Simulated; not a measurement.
# S2Ag2Cu2, HSE06: a self-consistent calculation at fixed positions

Program: an electronic-structure code (development build), plane waves with its own PAW datasets. The cell matches entry 8103391 of the Crystallography Open Database, at 1.049 times its volume per atom.

## Input

Lengths are in Å, energies in eV and positions fractional. Keys for the starting density, mixing and convergence are left out.

```yaml
crystal:
  lattice:
    - [2.06288043, 3.38393687, 0.0]
    - [2.06288043, -3.38393687, 0.0]
    - [0.0, 0.0, -8.11941609]
  atoms:
    - { symbol: S, position: [0.8, 0.2, 0.75] }
    - { symbol: S, position: [0.2, 0.8, 0.25] }
    - { symbol: Ag, position: [0.0, 0.0, 0.0] }
    - { symbol: Ag, position: [0.0, 0.0, 0.5] }
    - { symbol: Cu, position: [0.46, 0.54, 0.75], spin: 1.0 }
    - { symbol: Cu, position: [0.54, 0.46, 0.25], spin: 1.0 }
kpoints:
  mp_grid: { grid: [3, 3, 1], shift: [0, 0, 0] }
magnetization:
  spin_polarized: true
scf:
  occupations: { method: fermi_dirac, width: 0.0139 }
hamiltonian:
  pseudopotentials: { kind: paw }
  xc: hse06
basis:
  ecutwfc: 420
```

## Result

The hybrid ran on the mesh above. Its free energy and density were then corrected to a 5×5×3 mesh, by adding the change that a PBE run showed between the two meshes.

- Free energy: -30242.3529 eV per cell, -5040.3922 eV per atom (its zero depends on the PAW datasets)
- Valence electrons: 88
- k-points at the start of the run: 4
- Spin: collinear, with every site's spin moment under 0.01 μB

Electrons near each atom are the smooth valence density's integral over a sphere (radii in Å: S 1.32, Ag 1.40, Cu 1.40). The spheres may overlap, only waves up to 11 Å⁻¹ are summed, and the values aren't ionic charges.

| Atom | Electrons |
|---|---|
| S 1 | 5.50 |
| S 2 | 5.50 |
| Ag 3 | 18.05 |
| Ag 4 | 18.05 |
| Cu 5 | 18.63 |
| Cu 6 | 18.63 |

Long-wave Fourier components of the smooth valence density, as its integral over the cell times exp(-iG·r), in electrons:

| h k l | d, Å | Re | Im |
|---|---|---|---|
| 0 0 2 | 4.060 | -10.3 | 0.00 |
| 0 1 0 | 3.523 | -0.11 | 0.00 |
| 1 0 0 | 3.523 | -0.11 | 0.00 |
| 1 -1 0 | 3.384 | 49.2 | 0.00 |
| 0 1 1 | 3.232 | -1.91 | 0.00 |
| 0 1 -1 | 3.232 | 1.91 | 0.00 |
| 1 0 1 | 3.232 | 1.91 | 0.00 |
| 1 0 -1 | 3.232 | -1.91 | 0.00 |
| 1 -1 1 | 3.123 | -17.6 | 0.00 |
| 1 -1 -1 | 3.123 | 17.6 | 0.00 |
| 0 1 2 | 2.661 | 48.5 | 0.00 |
| 0 1 -2 | 2.661 | 48.5 | 0.00 |
| 1 0 2 | 2.661 | 48.5 | 0.00 |
| 1 0 -2 | 2.661 | 48.5 | 0.00 |

This state isn't known to be the ground state.
